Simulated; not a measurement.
# Fe2S2, PBE: a self-consistent calculation at fixed positions

Program: an electronic-structure code (development build), plane waves with its own PAW datasets. The cell is a known structure type with other elements put in, at an estimated volume. It was generated, and needn't be a real material.

## Input

Lengths are in Å, energies in eV and positions fractional. Keys for the starting density, mixing and convergence are left out.

```yaml
crystal:
  lattice:
    - [5.12323753, 2.56161877, 2.56161877]
    - [2.56161877, 5.12323753, 2.56161877]
    - [2.56161877, 2.56161877, 5.12323753]
  atoms:
    - { symbol: Fe, position: [0.0, 0.0, 0.0], spin: 4.0 }
    - { symbol: Fe, position: [0.5, 0.5, 0.5], spin: -4.0 }
    - { symbol: S, position: [0.25, 0.25, 0.25] }
    - { symbol: S, position: [0.75, 0.75, 0.75] }
kpoints:
  mp_grid: { grid: [6, 6, 6], shift: [0.0, 0.0, 0.0] }
magnetization:
  spin_polarized: true
scf:
  occupations: { method: fermi_dirac }
hamiltonian:
  pseudopotentials: { kind: paw }
  xc: pbe
basis:
  ecutwfc: 420
```

## Result

- Free energy: -10765.5017 eV per cell, -2691.3754 eV per atom (its zero depends on the PAW datasets)
- Energy extrapolated to zero smearing: -10765.4144 eV per cell
- Valence electrons: 44
- k-points at the start of the run: 32
- Spin: collinear
- Total spin moment of the cell: about 0.0 μB

Electrons near each atom are the smooth valence density's integral over a sphere (radii in Å: Fe 1.40, S 1.32). The spheres may overlap, only waves up to 11 Å⁻¹ are summed, and the values aren't ionic charges. The spin moments are the program's own, from other spheres that don't overlap.

| Atom | Electrons | Spin moment, μB |
|---|---|---|
| Fe 1 | 15.13 | 3.23 |
| Fe 2 | 15.13 | -3.23 |
| S 3 | 5.39 | 0.00 |
| S 4 | 5.39 | 0.00 |

Long-wave Fourier components of the smooth valence density, as the integral over the cell of the density times exp(-iG·r), in electrons:

| h k l | d, Å | Re | Im |
|---|---|---|---|
| 2 2 2 | 2.958 | 17.4 | 0.00 |
| 1 0 1 | 2.958 | 17.4 | 0.00 |
| 1 1 0 | 2.958 | 17.4 | 0.00 |
| 0 1 1 | 2.958 | 17.4 | 0.00 |
| 2 1 1 | 2.562 | 24.3 | 0.00 |
| 1 1 2 | 2.562 | 24.3 | 0.00 |
| 1 2 1 | 2.562 | 24.3 | 0.00 |
| 3 3 2 | 1.811 | 16.2 | 0.00 |
| 2 3 3 | 1.811 | 16.2 | 0.00 |
| 3 2 3 | 1.811 | 16.2 | 0.00 |
| 0 1 -1 | 1.811 | 16.1 | 0.00 |
| 1 0 -1 | 1.811 | 16.1 | 0.00 |
| 1 -1 0 | 1.811 | 16.1 | 0.00 |
| 3 4 3 | 1.545 | 12.5 | 0.00 |

This state isn't known to be the ground state.
